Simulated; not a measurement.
# Pt4H4, PBE: a self-consistent calculation at fixed positions

Program: an electronic-structure code (development build), plane waves with its own PAW datasets. The cell is a crystal's, with a point defect. It was generated, and needn't be a real material.

## Input

Lengths are in Å, energies in eV and positions fractional. Keys for the starting density, mixing and convergence are left out.

```yaml
crystal:
  lattice:
    - [4.709385, 2.740631, -0.041305]
    - [-1.673421, 2.920116, -0.047334]
    - [0.003999, -0.070194, 4.448324]
  atoms:
    - { symbol: Pt, position: [0.989582, 0.986504, 0.013312] }
    - { symbol: H, position: [0.507266, 0.49898, 0.013968] }
    - { symbol: Pt, position: [0.003657, 0.999537, 0.498991] }
    - { symbol: Pt, position: [0.496727, 0.495373, 0.498395] }
    - { symbol: H, position: [0.17107, 0.488727, 0.239289] }
    - { symbol: H, position: [0.659594, 0.992017, 0.249256] }
    - { symbol: H, position: [0.327899, 0.994096, 0.749743] }
    - { symbol: Pt, position: [0.839289, 0.493887, 0.770182] }
kpoints:
  mp_grid: { grid: [4, 5, 4], shift: [0.5, 0.0, 0.5] }
magnetization:
  spin_polarized: false
scf:
  occupations: { method: fermi_dirac }
  lower_state_search: "off"
hamiltonian:
  pseudopotentials: { kind: paw }
  xc: pbe
basis:
  ecutwfc: 420
```

## Result

- Free energy: -50140.9108 eV per cell, -6267.6139 eV per atom (its zero depends on the PAW datasets)
- Energy extrapolated to zero smearing: -50140.8473 eV per cell
- Valence electrons: 76
- k-points at the start of the run: 40
- Spin: not polarised

Electrons near each atom are the smooth valence density's integral over a sphere (radii in Å: Pt 1.40, H 0.66). The spheres may overlap, only waves up to 11 Å⁻¹ are summed, and the values aren't ionic charges.

| Atom | Electrons |
|---|---|
| Pt 1 | 18.55 |
| H 2 | 0.52 |
| Pt 3 | 18.21 |
| Pt 4 | 17.12 |
| H 5 | 0.57 |
| H 6 | 0.52 |
| H 7 | 0.52 |
| Pt 8 | 18.78 |

Long-wave Fourier components of the smooth valence density, as its integral over the cell times exp(-iG·r), in electrons:

| h k l | d, Å | Re | Im |
|---|---|---|---|
| 1 0 0 | 5.448 | 21.9 | 12.5 |
| 0 0 1 | 4.447 | -11.5 | 11.7 |
| 1 0 -1 | 3.470 | 21.8 | -2.67 |
| 1 0 1 | 3.421 | 2.71 | 7.79 |
| 0 1 0 | 3.365 | -0.05 | 0.24 |
| 1 1 0 | 2.871 | 25.5 | -6.70 |
| 1 -1 0 | 2.855 | 24.9 | -8.57 |
| 2 0 0 | 2.724 | 24.9 | 9.58 |
| 0 1 -1 | 2.720 | 7.47 | 10.9 |
| 0 1 1 | 2.647 | 8.03 | -8.60 |
| 1 1 -1 | 2.447 | -17.6 | 4.98 |
| 1 -1 1 | 2.420 | -0.41 | -6.20 |
| 1 -1 -1 | 2.385 | -16.6 | 4.63 |
| 1 1 1 | 2.378 | 0.03 | -4.53 |

This state isn't known to be the ground state.
